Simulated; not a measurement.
# CuS4Ni2Si, r2SCAN +U: a self-consistent calculation at fixed positions

Program: an electronic-structure code (development build), plane waves with its own PAW datasets. The cell is a known structure type with other elements put in, at an estimated volume. It was generated, and needn't be a real material.

## Input

Lengths are in Å, energies in eV and positions fractional. Keys for the starting density, mixing and convergence are left out.

```yaml
crystal:
  lattice:
    - [0.0, 5.25898159, 0.0]
    - [5.25898159, 0.0, 0.0]
    - [2.62949029, 2.62949029, -5.19914924]
  atoms:
    - { symbol: Cu, position: [0.0, 0.0, 0.0], spin: 1.0 }
    - { symbol: S, position: [0.387, 0.387, 0.736] }
    - { symbol: S, position: [0.613, 0.123, 0.264] }
    - { symbol: S, position: [0.877, 0.877, 0.736] }
    - { symbol: S, position: [0.123, 0.613, 0.264] }
    - { symbol: Ni, position: [0.75, 0.25, 0.5], spin: 2.0 }
    - { symbol: Ni, position: [0.25, 0.75, 0.5], spin: 2.0 }
    - { symbol: Si, position: [0.5, 0.5, 0.0] }
kpoints:
  mp_grid: { grid: [4, 4, 4], shift: [0.0, 0.0, 0.0] }
magnetization:
  spin_polarized: true
scf:
  occupations: { method: tetrahedron }
hamiltonian:
  pseudopotentials: { kind: paw }
  xc: r2scan
  hubbard:
    projectors: all-electron-ortho-atomic
    sites:
      - { species: Cu, l: d, u_eff: 2.35 }
      - { species: Ni, l: d, u_eff: 4.99 }
basis:
  ecutwfc: 500
```

## Result

- Free energy: -22584.8941 eV per cell, -2823.1118 eV per atom (its zero depends on the PAW datasets)
- Valence electrons: 83
- k-points at the start of the run: 36 (the crystal's symmetry wasn't imposed)
- Spin: collinear
- Total spin moment of the cell: about 3.0 μB

Electrons near each atom are the smooth valence density's integral over a sphere (radii in Å: Cu 1.40, S 1.32, Ni 1.38, Si 1.40). The spheres may overlap, only waves up to 11 Å⁻¹ are summed, and the values aren't ionic charges. The spin moments are the program's own, from other spheres that don't overlap.

| Atom | Electrons | Spin moment, μB |
|---|---|---|
| Cu 1 | 18.71 | 0.04 |
| S 2 | 5.56 | 0.03 |
| S 3 | 5.55 | 0.05 |
| S 4 | 5.56 | 0.04 |
| S 5 | 5.55 | 0.05 |
| Ni 6 | 17.75 | 1.57 |
| Ni 7 | 17.95 | 0.97 |
| Si 8 | 3.49 | 0.01 |

Long-wave Fourier components of the smooth valence density, as its integral over the cell times exp(-iG·r), in electrons:

| h k l | d, Å | Re | Im |
|---|---|---|---|
| 0 0 1 | 5.199 | -14.2 | 0.00 |
| 0 1 0 | 4.693 | 14.3 | 0.14 |
| 1 0 0 | 4.693 | 14.4 | -0.18 |
| 0 1 1 | 4.693 | 14.3 | -0.18 |
| 1 0 1 | 4.693 | 14.3 | 0.14 |
| 1 -1 0 | 3.719 | -12.2 | -0.01 |
| 1 1 1 | 3.719 | -12.2 | 0.00 |
| 1 1 0 | 3.025 | 42.8 | 10.6 |
| 1 -1 1 | 3.025 | 42.8 | 10.6 |
| 1 -1 -1 | 3.025 | 42.8 | -10.6 |
| 1 1 2 | 3.025 | 42.8 | -10.6 |
| 0 1 -1 | 2.894 | 13.9 | -0.12 |
| 1 0 -1 | 2.894 | 13.8 | 0.27 |
| 0 1 2 | 2.894 | 14.0 | 0.23 |

This state isn't known to be the ground state.
